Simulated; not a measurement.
# O4S2Mo4, revPBE: a self-consistent calculation at fixed positions

Program: an electronic-structure code (development build), plane waves with its own PAW datasets. The cell is a known structure type with other elements put in, at an estimated volume. It was generated, and needn't be a real material.

## Input

Lengths are in Å, energies in eV and positions fractional. Keys for the starting density, mixing and convergence are left out.

```yaml
crystal:
  lattice:
    - [1.683787, 2.916401, 0.0]
    - [-1.683787, 2.916401, 0.0]
    - [0.0, 0.0, 11.978251]
  atoms:
    - { symbol: O, position: [0.3333, 0.3334, 0.0661] }
    - { symbol: O, position: [0.6666, 0.6667, 0.5661] }
    - { symbol: O, position: [0.3333, 0.3334, 0.4339] }
    - { symbol: O, position: [0.6667, 0.6667, 0.9339] }
    - { symbol: S, position: [0.0, 0.0, 0.25] }
    - { symbol: S, position: [0.0, 0.0, 0.75] }
    - { symbol: Mo, position: [0.3333, 0.3334, 0.89298] }
    - { symbol: Mo, position: [0.6666, 0.6667, 0.39298] }
    - { symbol: Mo, position: [0.3333, 0.3334, 0.60702] }
    - { symbol: Mo, position: [0.6667, 0.6667, 0.10702] }
kpoints:
  mp_grid: { grid: [6, 6, 2], shift: [0.0, 0.0, 0.5] }
magnetization:
  spin_polarized: false
scf:
  occupations: { method: fermi_dirac }
  lower_state_search: "off"
hamiltonian:
  pseudopotentials: { kind: paw }
  xc: revpbe
basis:
  ecutwfc: 420
```

## Result

- Free energy: -23924.8696 eV per cell, -2392.4870 eV per atom (its zero depends on the PAW datasets)
- Energy extrapolated to zero smearing: -23924.7680 eV per cell
- Valence electrons: 92
- k-points at the start of the run: 21
- Spin: not polarised

Electrons near each atom are the smooth valence density's integral over a sphere (radii in Å: O 0.95, S 1.32, Mo 1.40). The spheres may overlap, only waves up to 11 Å⁻¹ are summed, and the values aren't ionic charges.

| Atom | Electrons |
|---|---|
| O 1 | 5.89 |
| O 2 | 5.89 |
| O 3 | 5.89 |
| O 4 | 5.89 |
| S 5 | 5.58 |
| S 6 | 5.58 |
| Mo 7 | 13.13 |
| Mo 8 | 13.13 |
| Mo 9 | 13.13 |
| Mo 10 | 13.13 |

Long-wave Fourier components of the smooth valence density, as its integral over the cell times exp(-iG·r), in electrons:

| h k l | d, Å | Re | Im |
|---|---|---|---|
| 0 0 2 | 5.989 | 15.7 | 0.00 |
| 0 0 4 | 2.995 | -24.0 | 0.00 |
| 0 1 0 | 2.916 | -18.7 | 0.01 |
| 1 0 0 | 2.916 | -18.7 | 0.00 |
| 1 1 0 | 2.916 | -18.7 | 0.00 |
| 0 1 1 | 2.834 | 9.70 | 0.00 |
| 0 1 -1 | 2.834 | -9.70 | 0.00 |
| 1 0 1 | 2.834 | 9.70 | 0.00 |
| 1 0 -1 | 2.834 | -9.69 | 0.00 |
| 1 1 1 | 2.834 | -9.70 | 0.00 |
| 1 1 -1 | 2.834 | 9.69 | 0.00 |
| 0 1 2 | 2.622 | -12.3 | 0.00 |
| 0 1 -2 | 2.622 | -12.3 | 0.00 |
| 1 0 2 | 2.622 | -12.3 | 0.00 |

This state isn't known to be the ground state.
